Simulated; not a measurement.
# Ta2HfN3, PBE: a self-consistent calculation at fixed positions

Program: an electronic-structure code (development build), plane waves with its own PAW datasets. The cell is a crystal's, with a point defect. It was generated, and needn't be a real material.

## Input

Lengths are in Å, energies in eV and positions fractional. Keys for the starting density, mixing and convergence are left out.

```yaml
crystal:
  lattice:
    - [5.327664, -0.017187, 0.032977]
    - [-2.678716, 4.655988, -0.024774]
    - [0.018475, -0.00536, 2.998255]
  atoms:
    - { symbol: Ta, position: [0.337294, 0.678138, 0.499667] }
    - { symbol: Hf, position: [0.659859, 0.340181, 0.49879] }
    - { symbol: Ta, position: [0.997015, 0.018407, 0.021816] }
    - { symbol: "N", position: [0.388064, 0.981443, 0.025884] }
    - { symbol: "N", position: [0.573227, 0.582528, 0.960452] }
    - { symbol: "N", position: [0.036953, 0.409748, 0.993394] }
kpoints:
  mp_grid: { grid: [4, 4, 6], shift: [0.5, 0.5, 0.0] }
magnetization:
  spin_polarized: false
scf:
  occupations: { method: fermi_dirac }
  lower_state_search: "off"
hamiltonian:
  pseudopotentials: { kind: paw }
  xc: pbe
total_charge: 2
basis:
  ecutwfc: 420
```

## Result

- Free energy: -36780.8430 eV per cell, -6130.1405 eV per atom (its zero depends on the PAW datasets)
- Energy extrapolated to zero smearing: -36780.7947 eV per cell
- Valence electrons: 65
- k-points at the start of the run: 48
- Spin: not polarised

Electrons near each atom are the smooth valence density's integral over a sphere (radii in Å: Ta 1.40, Hf 1.40, N 1.02). The spheres may overlap, only waves up to 11 Å⁻¹ are summed, and the values aren't ionic charges.

| Atom | Electrons |
|---|---|
| Ta 1 | 11.30 |
| Hf 2 | 23.97 |
| Ta 3 | 10.92 |
| N 4 | 4.94 |
| N 5 | 4.94 |
| N 6 | 4.98 |

Long-wave Fourier components of the smooth valence density, as its integral over the cell times exp(-iG·r), in electrons:

| h k l | d, Å | Re | Im |
|---|---|---|---|
| 0 1 0 | 4.647 | -9.37 | -10.4 |
| 1 -1 0 | 4.635 | -7.13 | -9.30 |
| 1 0 0 | 4.609 | -9.93 | 8.40 |
| 0 0 1 | 2.998 | -7.30 | -0.57 |
| 1 -2 0 | 2.686 | 22.2 | -2.07 |
| 1 1 0 | 2.671 | 23.9 | -7.01 |
| 2 -1 0 | 2.664 | 23.4 | 9.96 |
| 1 -1 1 | 2.532 | 12.3 | 11.3 |
| 1 0 1 | 2.523 | 13.5 | -10.5 |
| 0 1 -1 | 2.523 | 13.8 | 9.65 |
| 0 1 1 | 2.515 | 12.9 | 5.96 |
| 1 -1 -1 | 2.503 | 12.9 | 10.3 |
| 1 0 -1 | 2.503 | 14.4 | -8.87 |
| 0 2 0 | 2.324 | 0.67 | 8.99 |

This state isn't known to be the ground state.
